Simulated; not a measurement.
# C16H16Cl, PBE: a self-consistent calculation at fixed positions

Program: an electronic-structure code (development build), plane waves with its own PAW datasets. The cell is a crystal's, with a point defect. It was generated, and needn't be a real material.

## Input

Lengths are in Å, energies in eV and positions fractional. Keys for the starting density, mixing and convergence are left out.

```yaml
crystal:
  lattice:
    - [6.328965, -0.054112, -6.271846]
    - [-0.017332, 6.29408, 0.03678]
    - [6.321333, 0.019449, 6.264213]
  atoms:
    - { symbol: C, position: [0.999562, 0.051021, 0.052474] }
    - { symbol: C, position: [0.499528, 0.05941, 0.553143] }
    - { symbol: C, position: [0.447752, 0.94975, 0.999203] }
    - { symbol: C, position: [0.946643, 0.951555, 0.4997] }
    - { symbol: C, position: [0.303354, 0.452673, 0.249479] }
    - { symbol: C, position: [0.801214, 0.443169, 0.748895] }
    - { symbol: C, position: [0.247586, 0.555693, 0.698806] }
    - { symbol: C, position: [0.750411, 0.554799, 0.196505] }
    - { symbol: C, position: [0.00262, 0.943815, 0.946154] }
    - { symbol: C, position: [0.499455, 0.945288, 0.447837] }
    - { symbol: C, position: [0.052311, 0.058478, 0.500097] }
    - { symbol: C, position: [0.551093, 0.053009, 0.999881] }
    - { symbol: C, position: [0.194044, 0.552382, 0.248443] }
    - { symbol: C, position: [0.697366, 0.554478, 0.748691] }
    - { symbol: C, position: [0.252293, 0.440071, 0.804921] }
    - { symbol: C, position: [0.748795, 0.442297, 0.30284] }
    - { symbol: H, position: [0.999104, 0.152876, 0.149126] }
    - { symbol: H, position: [0.505239, 0.151532, 0.651989] }
    - { symbol: H, position: [0.348253, 0.848765, 0.997348] }
    - { symbol: H, position: [0.847567, 0.852888, 0.499871] }
    - { symbol: H, position: [0.399194, 0.352112, 0.256127] }
    - { symbol: H, position: [0.904869, 0.341365, 0.750023] }
    - { symbol: H, position: [0.249367, 0.653253, 0.598506] }
    - { symbol: H, position: [0.748984, 0.653951, 0.099336] }
    - { symbol: H, position: [0.005091, 0.853968, 0.845636] }
    - { symbol: H, position: [0.501248, 0.846231, 0.34773] }
    - { symbol: H, position: [0.152395, 0.151675, 0.499863] }
    - { symbol: H, position: [0.65425, 0.159297, 0.999792] }
    - { symbol: H, position: [0.09842, 0.653082, 0.250919] }
    - { symbol: H, position: [0.594949, 0.655751, 0.751308] }
    - { symbol: H, position: [0.244876, 0.347213, 0.90135] }
    - { symbol: H, position: [0.750351, 0.349948, 0.399344] }
    - { symbol: Cl, position: [0.733396, 0.93068, 0.702975] }
kpoints:
  mp_grid: { grid: [2, 3, 2], shift: [0.5, 0.5, 0.5] }
magnetization:
  spin_polarized: false
scf:
  occupations: { method: fermi_dirac }
  lower_state_search: "off"
hamiltonian:
  pseudopotentials: { kind: paw }
  xc: pbe
basis:
  ecutwfc: 420
```

## Result

- Free energy: -5327.8414 eV per cell, -161.4497 eV per atom (its zero depends on the PAW datasets)
- Energy extrapolated to zero smearing: -5327.7447 eV per cell
- Valence electrons: 87
- k-points at the start of the run: 6
- Spin: not polarised

Electrons near each atom are the smooth valence density's integral over a sphere (radii in Å: C 1.06, H 0.66, Cl 1.28). The spheres may overlap, only waves up to 11 Å⁻¹ are summed, and the values aren't ionic charges.

| Atom | Electrons |
|---|---|
| C 1 | 4.62 |
| C 2 | 4.57 |
| C 3 | 4.74 |
| C 4 | 4.66 |
| C 5 | 4.62 |
| C 6 | 4.53 |
| C 7 | 4.53 |
| C 8 | 4.58 |
| C 9 | 4.63 |
| C 10 | 4.54 |
| C 11 | 4.67 |
| C 12 | 4.69 |
| C 13 | 4.62 |
| C 14 | 4.55 |
| C 15 | 4.57 |
| C 16 | 4.61 |
| H 17 | 0.84 |
| H 18 | 0.87 |
| H 19 | 0.83 |
| H 20 | 0.85 |
| H 21 | 0.85 |
| H 22 | 0.77 |
| H 23 | 0.83 |
| H 24 | 0.86 |
| H 25 | 0.86 |
| H 26 | 0.82 |
| H 27 | 0.86 |
| H 28 | 0.78 |
| H 29 | 0.85 |
| H 30 | 0.79 |
| H 31 | 0.89 |
| H 32 | 0.90 |
| Cl 33 | 6.10 |

Long-wave Fourier components of the smooth valence density, as its integral over the cell times exp(-iG·r), in electrons:

| h k l | d, Å | Re | Im |
|---|---|---|---|
| 1 0 0 | 8.909 | -0.62 | 6.37 |
| 0 0 1 | 8.899 | -1.79 | 6.26 |
| 1 0 1 | 6.325 | -5.47 | -2.64 |
| 0 1 0 | 6.294 | 5.67 | 2.15 |
| 1 0 -1 | 6.268 | 5.73 | -1.30 |
| 1 -1 0 | 5.170 | 1.76 | 5.38 |
| 0 1 1 | 5.149 | -3.43 | 4.77 |
| 0 1 -1 | 5.128 | 0.60 | -5.55 |
| 1 1 0 | 5.111 | -2.58 | 4.82 |
| 1 -1 1 | 4.474 | -5.17 | 0.13 |
| 1 -1 -1 | 4.467 | 4.04 | -3.36 |
| 2 0 0 | 4.455 | -4.88 | -1.34 |
| 0 0 2 | 4.449 | -4.19 | -2.74 |
| 1 1 1 | 4.449 | -3.62 | -3.68 |

This state isn't known to be the ground state.
